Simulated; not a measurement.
# ZrC2, r2SCAN: a self-consistent calculation at fixed positions

Program: an electronic-structure code (development build), plane waves with its own PAW datasets. The cell is a known structure type with other elements put in, then strained and with its atoms displaced. It was generated, and needn't be a real material.

## Input

Lengths are in Å, energies in eV and positions fractional. Keys for the starting density, mixing and convergence are left out.

```yaml
crystal:
  lattice:
    - [0.037398, 3.390592, -0.012373]
    - [3.358871, 0.037398, -0.05737]
    - [1.74655, 1.724437, -2.848936]
  atoms:
    - { symbol: Zr, position: [0.994595, 0.003652, 0.030648] }
    - { symbol: C, position: [0.403871, 0.380529, 0.205266] }
    - { symbol: C, position: [0.602862, 0.62654, 0.796162] }
kpoints:
  mp_grid: { grid: [6, 6, 6], shift: [0.0, 0.5, 0.5] }
magnetization:
  spin_polarized: false
scf:
  occupations: { method: fermi_dirac }
  lower_state_search: "off"
hamiltonian:
  pseudopotentials: { kind: paw }
  xc: r2scan
basis:
  ecutwfc: 500
```

## Result

- Free energy: -4697.5827 eV per cell, -1565.8609 eV per atom (its zero depends on the PAW datasets)
- Energy extrapolated to zero smearing: -4697.5687 eV per cell
- Valence electrons: 20
- k-points at the start of the run: 108
- Spin: not polarised

Electrons near each atom are the smooth valence density's integral over a sphere (radii in Å: Zr 1.40, C 1.06). The spheres may overlap, only waves up to 11 Å⁻¹ are summed, and the values aren't ionic charges.

| Atom | Electrons |
|---|---|
| Zr 1 | 10.28 |
| C 2 | 4.79 |
| C 3 | 4.81 |

Long-wave Fourier components of the smooth valence density, as its integral over the cell times exp(-iG·r), in electrons:

| h k l | d, Å | Re | Im |
|---|---|---|---|
| 0 1 1 | 2.927 | 1.51 | -1.14 |
| 1 0 1 | 2.912 | 1.96 | -0.82 |
| 1 0 0 | 2.895 | 1.90 | 0.28 |
| 0 1 0 | 2.840 | 2.30 | -0.06 |
| 0 0 1 | 2.813 | 6.38 | -1.06 |
| 1 1 1 | 2.412 | 8.10 | -0.98 |
| 1 -1 0 | 2.359 | 7.84 | 0.25 |
| 1 1 2 | 1.858 | 3.38 | -1.01 |
| 1 -1 -1 | 1.825 | 3.39 | 0.62 |
| 1 1 0 | 1.805 | 2.89 | 0.00 |
| 1 -1 1 | 1.791 | 2.73 | -0.32 |
| 2 0 1 | 1.695 | 3.85 | -0.34 |
| 0 2 1 | 1.678 | 3.65 | -0.56 |
| 0 1 2 | 1.661 | 2.03 | -0.76 |

This state isn't known to be the ground state.
